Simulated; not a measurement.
# TiNaS2, PBE +U with spin-orbit coupling: a self-consistent calculation at fixed positions

Program: an electronic-structure code (development build), plane waves with its own PAW datasets. The cell is strained, with displaced atoms. It was generated, and needn't be a real material.

## Input

Lengths are in Å, energies in eV and positions fractional. Keys for the starting density, mixing and convergence are left out.

```yaml
crystal:
  lattice:
    - [1.808511, 3.113708, -0.006767]
    - [-1.791598, 3.103943, 0.000965]
    - [-1.812525, 1.024765, 7.03424]
  atoms:
    - { symbol: Ti, position: [0.991704, 0.008762, 2.9e-05], spin: 1, spin_axis: [-0.24707, 0.13969, 0.95887] }
    - { symbol: Na, position: [0.426183, 0.022586, 0.48519] }
    - { symbol: S, position: [0.24277, 0.457266, 0.831215] }
    - { symbol: S, position: [0.724651, 0.497611, 0.193881] }
kpoints:
  mp_grid: { grid: [6, 6, 3], shift: [0.0, 0.0, 0.5] }
magnetization:
  noncollinear: true
  spin_orbit: true
scf:
  occupations: { method: fermi_dirac }
hamiltonian:
  pseudopotentials: { kind: paw_fr }
  xc: pbe
  hubbard:
    projectors: all-electron-ortho-atomic
    sites: [{ species: Ti, l: d, u_eff: 1.55 }]
basis:
  ecutwfc: 420
```

## Result

- Free energy: -5793.9424 eV per cell, -1448.4856 eV per atom (its zero depends on the PAW datasets)
- Energy extrapolated to zero smearing: -5793.9338 eV per cell
- Valence electrons: 33
- k-points at the start of the run: 108
- Spin: spinor wavefunctions
- Total spin moment of the cell: about (-0.1, 0.1, 1.0) μB

Electrons near each atom are the smooth valence density's integral over a sphere (radii in Å: Ti 1.40, Na 1.40, S 1.32). The spheres may overlap, only waves up to 11 Å⁻¹ are summed, and the values aren't ionic charges. The spin moments are the program's own, under a smooth weight round each atom that overlaps its neighbours', so an atom can show some of a neighbour's spin and they needn't add up to the total.

| Atom | Electrons | Spin moment (x, y, z), μB |
|---|---|---|
| Ti 1 | 11.10 | -0.10, 0.09, 0.72 |
| Na 2 | 8.21 | 0.00, 0.00, 0.01 |
| S 3 | 5.53 | 0.00, 0.00, 0.02 |
| S 4 | 5.48 | 0.00, 0.00, 0.01 |

Eigenvalues of the Hubbard occupation matrices (spin and orbital together):

- Ti 1 3d: 0.08 0.10 0.11 0.18 0.19 0.27 0.30 0.31 0.33 0.83

Long-wave Fourier components of the smooth valence density, as its integral over the cell times exp(-iG·r), in electrons:

| h k l | d, Å | Re | Im |
|---|---|---|---|
| 0 0 1 | 7.031 | 6.84 | -1.14 |
| 0 0 2 | 3.516 | 10.5 | 2.01 |
| 1 0 0 | 3.087 | 1.13 | -2.66 |
| 1 1 0 | 3.076 | 0.70 | -2.25 |
| 0 1 1 | 3.076 | -0.97 | -0.20 |
| 1 0 -1 | 2.998 | 8.55 | 1.87 |
| 1 1 1 | 2.980 | 8.42 | 1.83 |
| 0 1 0 | 2.979 | 8.58 | -2.13 |
| 1 0 1 | 2.682 | 15.8 | 3.77 |
| 0 1 2 | 2.681 | 16.1 | -0.15 |
| 1 1 -1 | 2.680 | 16.4 | 2.62 |
| 1 0 -2 | 2.516 | -2.28 | -2.06 |
| 1 1 2 | 2.501 | -1.74 | -3.25 |
| 0 1 -1 | 2.499 | -1.65 | 0.65 |

This state isn't known to be the ground state.
